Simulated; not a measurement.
# Eu2RhS2, a composed functional: a self-consistent calculation at fixed positions

Program: an electronic-structure code (development build), plane waves with its own PAW datasets. The cell is a known structure type with other elements put in, then strained and with its atoms displaced. It was generated, and needn't be a real material.

## Input

Lengths are in Å, energies in eV and positions fractional. Keys for the starting density, mixing and convergence are left out.

```yaml
crystal:
  lattice:
    - [-0.06515, 0.003278, 3.540511]
    - [4.540356, -3.676285, 1.682001]
    - [4.439032, 3.455965, -1.852045]
  atoms:
    - { symbol: Eu, position: [0.507067, 0.677603, 0.706646] }
    - { symbol: Eu, position: [0.489404, 0.317874, 0.297871] }
    - { symbol: Rh, position: [0.005158, 0.994114, 0.013205] }
    - { symbol: S, position: [0.703798, 0.784955, 0.213935] }
    - { symbol: S, position: [0.286873, 0.226087, 0.780704] }
kpoints:
  mp_grid: { grid: [6, 3, 4], shift: [0.5, 0.5, 0.0] }
magnetization:
  spin_polarized: false
scf:
  occupations: { method: fermi_dirac }
  lower_state_search: "off"
hamiltonian:
  pseudopotentials: { kind: paw }
  xc: { exchange: { b88: 0.34, rpbe: 0.66 }, correlation: pbe }
basis:
  ecutwfc: 420
```

## Result

- Free energy: -25783.3192 eV per cell, -5156.6638 eV per atom (its zero depends on the PAW datasets)
- Energy extrapolated to zero smearing: -25782.4759 eV per cell
- Valence electrons: 63
- k-points at the start of the run: 36
- Spin: not polarised

Electrons near each atom are the smooth valence density's integral over a sphere (radii in Å: Eu 1.40, Rh 1.40, S 1.32). The spheres may overlap, only waves up to 11 Å⁻¹ are summed, and the values aren't ionic charges.

| Atom | Electrons |
|---|---|
| Eu 1 | 14.75 |
| Eu 2 | 14.76 |
| Rh 3 | 16.49 |
| S 4 | 5.53 |
| S 5 | 5.41 |

Long-wave Fourier components of the smooth valence density, as its integral over the cell times exp(-iG·r), in electrons:

| h k l | d, Å | Re | Im |
|---|---|---|---|
| 0 1 0 | 5.715 | 4.59 | 0.31 |
| 0 0 1 | 5.455 | 8.78 | -1.06 |
| 0 1 1 | 4.484 | 3.05 | -0.79 |
| 0 1 -1 | 3.565 | 27.8 | 2.43 |
| 1 0 -1 | 3.334 | 12.5 | 0.70 |
| 1 1 0 | 3.251 | 13.3 | 0.28 |
| 1 0 0 | 3.170 | -10.3 | -0.64 |
| 1 1 -1 | 3.169 | -9.53 | 0.21 |
| 0 2 0 | 2.858 | -6.06 | 0.75 |
| 0 2 1 | 2.805 | 27.4 | 0.11 |
| 0 0 2 | 2.728 | -9.22 | -1.35 |
| 0 1 2 | 2.711 | 25.4 | -1.45 |
| 1 -1 -1 | 2.658 | 20.9 | 0.23 |
| 1 0 -2 | 2.603 | 22.3 | 1.79 |

This state isn't known to be the ground state.
